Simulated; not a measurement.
# B8Ir8Ca4, LDA +U: a self-consistent calculation at fixed positions

Program: an electronic-structure code (development build), plane waves with its own PAW datasets. The cell is a slab in vacuum. It was generated, and needn't be a real material.

## Input

Lengths are in Å, energies in eV and positions fractional. Keys for the starting density, mixing and convergence are left out.

```yaml
crystal:
  lattice:
    - [6.225722, 0.0, 0.0]
    - [-1.445306, 5.312634, 0.0]
    - [0.0, 0.0, 25.305283]
  atoms:
    - { symbol: B, position: [0.678715, 0.076613, 0.47859066] }
    - { symbol: B, position: [0.321016, 0.51794, 0.66410176] }
    - { symbol: B, position: [0.796519, 0.597629, 0.41912826] }
    - { symbol: B, position: [0.482618, 0.101678, 0.60158702] }
    - { symbol: B, position: [0.206084, 0.215862, 0.46608449] }
    - { symbol: B, position: [0.854762, 0.683956, 0.64132576] }
    - { symbol: B, position: [0.417099, 0.188304, 0.3466635] }
    - { symbol: B, position: [0.091589, 0.712852, 0.52941983] }
    - { symbol: Ir, position: [0.528199, 0.253228, 0.42596459] }
    - { symbol: Ir, position: [0.179061, 0.776456, 0.60746393] }
    - { symbol: Ir, position: [0.948126, 0.409908, 0.47436953] }
    - { symbol: Ir, position: [0.57132, 0.868037, 0.65713966] }
    - { symbol: Ir, position: [0.741663, 0.552221, 0.33589824] }
    - { symbol: Ir, position: [0.364298, 0.038257, 0.5287411] }
    - { symbol: Ir, position: [0.969092, 0.897633, 0.46784227] }
    - { symbol: Ir, position: [0.59238, 0.373628, 0.65174821] }
    - { symbol: Ca, position: [0.913121, 0.127171, 0.35849708] }
    - { symbol: Ca, position: [0.555697, 0.587134, 0.54243677] }
    - { symbol: Ca, position: [0.318095, 0.718127, 0.40558061] }
    - { symbol: Ca, position: [0.985377, 0.181746, 0.58615659] }
kpoints:
  mp_grid: { grid: [3, 4, 1], shift: [0.5, 0.5, 0.0] }
magnetization:
  spin_polarized: false
scf:
  occupations: { method: fermi_dirac, width: 0.0529 }
  lower_state_search: "off"
hamiltonian:
  pseudopotentials: { kind: paw }
  xc: lda
  hubbard:
    projectors: all-electron-ortho-atomic
    sites: [{ species: Ir, l: d, u_eff: 3.61 }]
efield:
  axis: 3
  dipole_correction: true
  amplitude: -0.152
basis:
  ecutwfc: 420
```

## Result

- Free energy: -101571.4972 eV per cell, -5078.5749 eV per atom (its zero depends on the PAW datasets)
- Energy extrapolated to zero smearing: -101571.4496 eV per cell
- Valence electrons: 200
- k-points at the start of the run: 6
- Spin: not polarised

Electrons near each atom are the smooth valence density's integral over a sphere (radii in Å: B 1.15, Ir 1.40, Ca 1.40). The spheres may overlap, only waves up to 11 Å⁻¹ are summed, and the values aren't ionic charges.

| Atom | Electrons |
|---|---|
| B 1 | 2.93 |
| B 2 | 2.61 |
| B 3 | 3.02 |
| B 4 | 3.43 |
| B 5 | 3.08 |
| B 6 | 2.74 |
| B 7 | 2.37 |
| B 8 | 3.10 |
| Ir 9 | 16.40 |
| Ir 10 | 16.38 |
| Ir 11 | 16.43 |
| Ir 12 | 16.18 |
| Ir 13 | 15.91 |
| Ir 14 | 16.51 |
| Ir 15 | 16.51 |
| Ir 16 | 16.40 |
| Ca 17 | 8.41 |
| Ca 18 | 8.44 |
| Ca 19 | 8.41 |
| Ca 20 | 8.45 |

Eigenvalues of the Hubbard occupation matrices (for one spin):

- Ir 9 5d: 0.75 0.77 0.81 0.85 0.87
- Ir 10 5d: 0.72 0.75 0.82 0.86 0.89
- Ir 11 5d: 0.75 0.76 0.83 0.84 0.88
- Ir 12 5d: 0.72 0.77 0.83 0.86 0.89
- Ir 13 5d: 0.76 0.78 0.89 0.90 0.92
- Ir 14 5d: 0.75 0.77 0.84 0.85 0.88
- Ir 15 5d: 0.74 0.76 0.83 0.85 0.88
- Ir 16 5d: 0.74 0.76 0.79 0.86 0.89

Long-wave Fourier components of the smooth valence density, as the integral over the cell of the density times exp(-iG·r), in electrons:

| h k l | d, Å | Re | Im |
|---|---|---|---|
| 0 0 1 | 25.305 | -157 | 10.1 |
| 0 0 2 | 12.653 | 61.6 | -10.3 |
| 0 0 3 | 8.435 | 15.8 | -1.35 |
| 0 0 4 | 6.326 | -32.2 | 17.4 |
| 1 0 0 | 6.007 | -13.6 | 14.5 |
| 1 0 1 | 5.845 | 15.9 | -21.4 |
| 1 0 -1 | 5.845 | -8.37 | 13.6 |
| 1 0 2 | 5.427 | -0.99 | 2.24 |
| 1 0 -2 | 5.427 | 33.1 | -34.6 |
| 0 1 0 | 5.313 | 1.58 | 0.38 |
| 0 1 1 | 5.199 | -17.1 | 11.9 |
| 0 1 -1 | 5.199 | 5.02 | -7.76 |
| 0 0 5 | 5.061 | 2.00 | -27.2 |
| 0 1 2 | 4.898 | 30.5 | -19.0 |

This state isn't known to be the ground state.
